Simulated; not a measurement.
# Cd2P2Li4S8, BLYP: a self-consistent calculation at fixed positions

Program: an electronic-structure code (development build), plane waves with its own PAW datasets. The cell is a known structure type with other elements put in, at an estimated volume. It was generated, and needn't be a real material.

## Input

Lengths are in Å, energies in eV and positions fractional. Keys for the starting density, mixing and convergence are left out.

```yaml
crystal:
  lattice:
    - [7.655107, 0.0, 0.0]
    - [0.0, 6.776948, 0.0]
    - [0.0, 0.0, 6.301063]
  atoms:
    - { symbol: Cd, position: [0.0, 0.85255, 0.37172] }
    - { symbol: Cd, position: [0.5, 0.14745, 0.87172] }
    - { symbol: P, position: [0.5, 0.82613, 0.37507] }
    - { symbol: P, position: [0.0, 0.17387, 0.87507] }
    - { symbol: Li, position: [0.7546, 0.6689, 0.877] }
    - { symbol: Li, position: [0.7454, 0.3311, 0.377] }
    - { symbol: Li, position: [0.2454, 0.6689, 0.877] }
    - { symbol: Li, position: [0.2546, 0.3311, 0.377] }
    - { symbol: S, position: [0.0, 0.86589, 0.77174] }
    - { symbol: S, position: [0.5, 0.13411, 0.27174] }
    - { symbol: S, position: [0.72929, 0.66872, 0.25376] }
    - { symbol: S, position: [0.77071, 0.33128, 0.75376] }
    - { symbol: S, position: [0.27071, 0.66872, 0.25376] }
    - { symbol: S, position: [0.22929, 0.33128, 0.75376] }
    - { symbol: S, position: [0.5, 0.80719, 0.72108] }
    - { symbol: S, position: [0.0, 0.19281, 0.22108] }
kpoints:
  mp_grid: { grid: [3, 3, 3], shift: [0.0, 0.5, 0.0] }
magnetization:
  spin_polarized: false
scf:
  occupations: { method: fermi_dirac }
  lower_state_search: "off"
hamiltonian:
  pseudopotentials: { kind: paw }
  xc: blyp
basis:
  ecutwfc: 420
```

## Result

- Free energy: -26143.4923 eV per cell, -1633.9683 eV per atom (its zero depends on the PAW datasets)
- Energy extrapolated to zero smearing: -26143.3992 eV per cell
- Valence electrons: 110
- k-points at the start of the run: 8
- Spin: not polarised

Electrons near each atom are the smooth valence density's integral over a sphere (radii in Å: Cd 1.40, P 1.39, Li 1.40, S 1.32). The spheres may overlap, only waves up to 11 Å⁻¹ are summed, and the values aren't ionic charges.

| Atom | Electrons |
|---|---|
| Cd 1 | 18.80 |
| Cd 2 | 18.80 |
| P 3 | 4.86 |
| P 4 | 4.86 |
| Li 5 | 2.96 |
| Li 6 | 2.96 |
| Li 7 | 2.96 |
| Li 8 | 2.96 |
| S 9 | 5.44 |
| S 10 | 5.44 |
| S 11 | 5.42 |
| S 12 | 5.42 |
| S 13 | 5.42 |
| S 14 | 5.42 |
| S 15 | 5.45 |
| S 16 | 5.45 |

Long-wave Fourier components of the smooth valence density, as its integral over the cell times exp(-iG·r), in electrons:

| h k l | d, Å | Re | Im |
|---|---|---|---|
| 0 1 0 | 6.777 | 20.8 | 0.00 |
| 1 1 0 | 5.074 | 0.00 | 17.8 |
| 1 -1 0 | 5.074 | 0.00 | -17.8 |
| 1 0 1 | 4.865 | -15.7 | -17.2 |
| 1 0 -1 | 4.865 | -15.7 | 17.2 |
| 0 1 1 | 4.615 | 18.0 | -17.3 |
| 0 1 -1 | 4.615 | -18.0 | -17.3 |
| 1 1 1 | 3.952 | -10.2 | -10.5 |
| 1 1 -1 | 3.952 | -10.2 | 10.5 |
| 1 -1 1 | 3.952 | -10.2 | -10.5 |
| 1 -1 -1 | 3.952 | -10.2 | 10.5 |
| 2 0 0 | 3.828 | 27.4 | 0.00 |
| 0 2 0 | 3.389 | -26.9 | 0.00 |
| 2 1 0 | 3.333 | 35.2 | 0.00 |

This state isn't known to be the ground state.
